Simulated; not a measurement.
# Yb2Pt6, PBE: a self-consistent calculation at fixed positions

Program: an electronic-structure code (development build), plane waves with its own PAW datasets. The cell matches entry 1539219 of the Crystallography Open Database, at 1.034 times its volume per atom.

## Input

Lengths are in Å, energies in eV and positions fractional. Keys for the starting density, mixing and convergence are left out.

```yaml
crystal:
  lattice:
    - [4.09989896, 4.09989896, 0.0]
    - [4.09989896, -4.09989896, 0.0]
    - [0.0, 0.0, 4.09989896]
  atoms:
    - { symbol: Yb, position: [0.0, 0.0, 0.0] }
    - { symbol: Yb, position: [0.5, 0.5, 0.0] }
    - { symbol: Pt, position: [0.25, 0.75, 0.5] }
    - { symbol: Pt, position: [0.75, 0.25, 0.5] }
    - { symbol: Pt, position: [0.25, 0.25, 0.5] }
    - { symbol: Pt, position: [0.75, 0.75, 0.5] }
    - { symbol: Pt, position: [0.0, 0.5, 0.0] }
    - { symbol: Pt, position: [0.5, 0.0, 0.0] }
kpoints:
  mp_grid: { grid: [3, 3, 5], shift: [0.0, 0.0, 0.0] }
magnetization:
  spin_polarized: true
scf:
  occupations: { method: methfessel_paxton, width: 0.2106 }
hamiltonian:
  pseudopotentials: { kind: paw }
  xc: pbe
basis:
  ecutwfc: 420
```

## Result

- Free energy: -102734.1745 eV per cell, -12841.7718 eV per atom (its zero depends on the PAW datasets)
- Energy extrapolated to zero smearing: -102734.1690 eV per cell
- Valence electrons: 156
- k-points at the start of the run: 9
- Spin: collinear
- Total spin moment of the cell: about 1.4 μB

Electrons near each atom are the smooth valence density's integral over a sphere (radii in Å: Yb 1.40, Pt 1.40). The spheres may overlap, only waves up to 11 Å⁻¹ are summed, and the values aren't ionic charges. The spin moments are the program's own, from other spheres that don't overlap.

| Atom | Electrons | Spin moment, μB |
|---|---|---|
| Yb 1 | 22.28 | 0.54 |
| Yb 2 | 22.28 | 0.54 |
| Pt 3 | 16.97 | 0.05 |
| Pt 4 | 16.97 | 0.05 |
| Pt 5 | 16.97 | 0.05 |
| Pt 6 | 16.97 | 0.05 |
| Pt 7 | 16.98 | 0.06 |
| Pt 8 | 16.98 | 0.06 |

Long-wave Fourier components of the smooth valence density, as its integral over the cell times exp(-iG·r), in electrons:

| h k l | d, Å | Re | Im |
|---|---|---|---|
| 0 0 1 | 4.100 | 11.1 | 0.00 |
| 1 1 0 | 4.100 | 11.1 | 0.00 |
| 1 -1 0 | 4.100 | 11.1 | 0.00 |
| 0 2 0 | 2.899 | 11.1 | 0.00 |
| 1 1 1 | 2.899 | 11.1 | 0.00 |
| 1 1 -1 | 2.899 | 11.1 | 0.00 |
| 1 -1 1 | 2.899 | 11.1 | 0.00 |
| 1 -1 -1 | 2.899 | 11.1 | 0.00 |
| 2 0 0 | 2.899 | 11.1 | 0.00 |
| 0 2 1 | 2.367 | 77.2 | 0.00 |
| 0 2 -1 | 2.367 | 77.2 | 0.00 |
| 2 0 1 | 2.367 | 77.2 | 0.00 |
| 2 0 -1 | 2.367 | 77.2 | 0.00 |
| 0 0 2 | 2.050 | 64.1 | 0.00 |

This state isn't known to be the ground state.
